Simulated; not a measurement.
# NiSnF6, r2SCAN: a self-consistent calculation at fixed positions

Program: an electronic-structure code (development build), plane waves with its own PAW datasets. The cell is strained, with displaced atoms. It was generated, and needn't be a real material.

## Input

Lengths are in Å, energies in eV and positions fractional. Keys for the starting density, mixing and convergence are left out.

```yaml
crystal:
  lattice:
    - [2.44574, 4.155447, 0.063563]
    - [-2.655788, 4.276719, -0.078764]
    - [-2.459036, 1.458179, 4.49833]
  atoms:
    - { symbol: Ni, position: [0.482423, 0.012651, 0.499744] }
    - { symbol: Sn, position: [0.002969, 0.999729, 0.001121] }
    - { symbol: F, position: [0.412158, 0.569788, 0.250397] }
    - { symbol: F, position: [0.010486, 0.159913, 0.26133] }
    - { symbol: F, position: [0.808681, 0.756498, 0.267655] }
    - { symbol: F, position: [0.577132, 0.437091, 0.753339] }
    - { symbol: F, position: [0.993775, 0.816998, 0.743385] }
    - { symbol: F, position: [0.191712, 0.222705, 0.761004] }
kpoints:
  mp_grid: { grid: [4, 5, 4], shift: [0.0, 0.0, 0.5] }
magnetization:
  spin_polarized: true
scf:
  occupations: { method: fermi_dirac, width: 0.051 }
hamiltonian:
  pseudopotentials: { kind: paw }
  xc: r2scan
basis:
  ecutwfc: 500
```

## Result

- Free energy: -16742.7561 eV per cell, -2092.8445 eV per atom (its zero depends on the PAW datasets)
- Energy extrapolated to zero smearing: -16742.7561 eV per cell
- Valence electrons: 74
- k-points at the start of the run: 40
- Spin: collinear
- Total spin moment of the cell: about 2.0 μB

Electrons near each atom are the smooth valence density's integral over a sphere (radii in Å: Ni 1.38, Sn 1.40, F 0.96). The spheres may overlap, only waves up to 11 Å⁻¹ are summed, and the values aren't ionic charges. The spin moments are the program's own, from other spheres that don't overlap.

| Atom | Electrons | Spin moment, μB |
|---|---|---|
| Ni 1 | 16.50 | 1.79 |
| Sn 2 | 13.30 | 0.00 |
| F 3 | 6.75 | 0.03 |
| F 4 | 6.78 | 0.03 |
| F 5 | 6.75 | 0.03 |
| F 6 | 6.73 | 0.03 |
| F 7 | 6.74 | 0.03 |
| F 8 | 6.82 | 0.03 |

Long-wave Fourier components of the smooth valence density, as the integral over the cell of the density times exp(-iG·r), in electrons:

| h k l | d, Å | Re | Im |
|---|---|---|---|
| 0 0 1 | 4.567 | -5.83 | -0.07 |
| 0 1 1 | 4.176 | 1.04 | -0.02 |
| 1 0 0 | 4.128 | 1.13 | -2.34 |
| 1 1 0 | 4.028 | 1.56 | -0.85 |
| 0 1 0 | 3.821 | 19.7 | -0.37 |
| 1 1 1 | 3.586 | 19.2 | -0.37 |
| 1 0 -1 | 3.549 | 17.7 | 0.71 |
| 1 0 1 | 2.733 | 23.3 | 0.28 |
| 1 1 -1 | 2.659 | 23.4 | 0.24 |
| 0 1 2 | 2.653 | 23.9 | -1.45 |
| 1 -1 -1 | 2.546 | 4.78 | 2.35 |
| 1 2 1 | 2.511 | 6.48 | -1.99 |
| 2 1 0 | 2.410 | 7.23 | 0.81 |
| 0 1 -1 | 2.387 | -10.5 | 0.30 |

This state isn't known to be the ground state.
